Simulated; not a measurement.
# Pt2In3, PBE with spin-orbit coupling: a self-consistent calculation at fixed positions

Program: an electronic-structure code (development build), plane waves with its own PAW datasets. The cell is a known structure type with other elements put in, then strained and with its atoms displaced. It was generated, and needn't be a real material.

## Input

Lengths are in Å, energies in eV and positions fractional. Keys for the starting density, mixing and convergence are left out.

```yaml
crystal:
  lattice:
    - [4.591741, 0.000353, -0.012167]
    - [-2.295565, 3.95313, 0.005293]
    - [-0.014907, -0.001118, 5.613227]
  atoms:
    - { symbol: Pt, position: [0.320972, 0.654422, 0.162923] }
    - { symbol: Pt, position: [0.669186, 0.328993, 0.832966] }
    - { symbol: In, position: [0.999775, 0.99344, 0.000202] }
    - { symbol: In, position: [0.333138, 0.661318, 0.635819] }
    - { symbol: In, position: [0.668338, 0.327971, 0.368613] }
kpoints:
  mp_grid: { grid: [5, 5, 3], shift: [0.0, 0.0, 0.5] }
magnetization:
  noncollinear: true
  spin_orbit: true
scf:
  occupations: { method: fermi_dirac }
hamiltonian:
  pseudopotentials: { kind: paw_fr }
  xc: pbe
basis:
  ecutwfc: 420
```

## Result

- Free energy: -41916.5901 eV per cell, -8383.3180 eV per atom (its zero depends on the PAW datasets)
- Energy extrapolated to zero smearing: -41916.5636 eV per cell
- Valence electrons: 75
- k-points at the start of the run: 38
- Spin: spinor wavefunctions, with every site's spin moment under 0.01 μB

Electrons near each atom are the smooth valence density's integral over a sphere (radii in Å: Pt 1.40, In 1.40). The spheres may overlap, only waves up to 11 Å⁻¹ are summed, and the values aren't ionic charges.

| Atom | Electrons |
|---|---|
| Pt 1 | 17.01 |
| Pt 2 | 17.03 |
| In 3 | 11.55 |
| In 4 | 11.54 |
| In 5 | 11.55 |

Long-wave Fourier components of the smooth valence density, as its integral over the cell times exp(-iG·r), in electrons:

| h k l | d, Å | Re | Im |
|---|---|---|---|
| 0 0 1 | 5.613 | 12.1 | 0.39 |
| 1 0 0 | 3.971 | -12.2 | -0.33 |
| 1 -1 0 | 3.970 | -14.0 | 0.28 |
| 0 1 0 | 3.953 | -13.9 | -0.66 |
| 1 0 -1 | 3.249 | 15.4 | 0.20 |
| 1 -1 -1 | 3.248 | 0.54 | 0.10 |
| 1 -1 1 | 3.235 | 14.2 | -0.16 |
| 1 0 1 | 3.235 | 0.55 | -1.31 |
| 0 1 -1 | 3.233 | 0.52 | 0.18 |
| 0 1 1 | 3.232 | 14.0 | 0.94 |
| 0 0 2 | 2.807 | -4.29 | -0.24 |
| 1 0 -2 | 2.297 | 31.9 | 0.34 |
| 1 -1 -2 | 2.297 | -11.2 | 0.25 |
| 2 -1 0 | 2.296 | 32.8 | -0.55 |

This state isn't known to be the ground state.
